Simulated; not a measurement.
# Cu2F4, a composed functional: a self-consistent calculation at fixed positions

Program: an electronic-structure code (development build), plane waves with its own PAW datasets. The cell is a slab in vacuum. It was generated, and needn't be a real material.

## Input

Lengths are in Å, energies in eV and positions fractional. Keys for the starting density, mixing and convergence are left out.

```yaml
crystal:
  lattice:
    - [6.578072, 0.0, 0.0]
    - [0.455723, -3.238853, 0.0]
    - [0.0, 0.0, 16.035497]
  atoms:
    - { symbol: Cu, position: [0.595445, 0.049118, 0.169716] }
    - { symbol: Cu, position: [0.079092, 0.567945, 0.151906] }
    - { symbol: F, position: [0.894271, 0.966277, 0.172373] }
    - { symbol: F, position: [0.102836, 0.571007, 0.040488] }
    - { symbol: F, position: [0.308518, 0.127027, 0.149985] }
    - { symbol: F, position: [0.592671, 0.464216, 0.078154] }
kpoints:
  mp_grid: { grid: [3, 6, 1], shift: [0.0, 0.5, 0.0] }
magnetization:
  spin_polarized: false
scf:
  occupations: { method: fermi_dirac }
  lower_state_search: "off"
hamiltonian:
  pseudopotentials: { kind: paw }
  xc:
    exchange: { pbe: { weight: 1.0, kappa: 0.9, mu: 0.2679 } }
    correlation: pbe
basis:
  ecutwfc: 420
```

## Result

- Free energy: -16540.3829 eV per cell, -2756.7305 eV per atom (its zero depends on the PAW datasets)
- Energy extrapolated to zero smearing: -16540.2628 eV per cell
- Valence electrons: 66
- k-points at the start of the run: 9
- Spin: not polarised

Electrons near each atom are the smooth valence density's integral over a sphere (radii in Å: Cu 1.40, F 0.96). The spheres may overlap, only waves up to 11 Å⁻¹ are summed, and the values aren't ionic charges.

| Atom | Electrons |
|---|---|
| Cu 1 | 18.47 |
| Cu 2 | 19.42 |
| F 3 | 6.79 |
| F 4 | 6.58 |
| F 5 | 6.68 |
| F 6 | 6.56 |

Long-wave Fourier components of the smooth valence density, as its integral over the cell times exp(-iG·r), in electrons:

| h k l | d, Å | Re | Im |
|---|---|---|---|
| 0 0 1 | 16.035 | 40.3 | -48.3 |
| 0 0 2 | 8.018 | -11.5 | -53.3 |
| 1 0 0 | 6.514 | 3.50 | -0.94 |
| 1 0 1 | 6.035 | 4.28 | -3.68 |
| 1 0 -1 | 6.035 | 1.99 | -1.16 |
| 0 0 3 | 5.345 | -40.6 | -16.1 |
| 1 0 2 | 5.056 | 0.99 | -6.34 |
| 1 0 -2 | 5.056 | 2.78 | -2.04 |
| 1 0 3 | 4.132 | -3.92 | -4.04 |
| 1 0 -3 | 4.132 | 4.06 | -0.67 |
| 0 0 4 | 4.009 | -25.6 | 22.8 |
| 1 0 4 | 3.414 | -4.03 | 2.46 |
| 1 0 -4 | 3.414 | 2.69 | 1.37 |
| 2 0 0 | 3.257 | 14.4 | -27.6 |

This state isn't known to be the ground state.
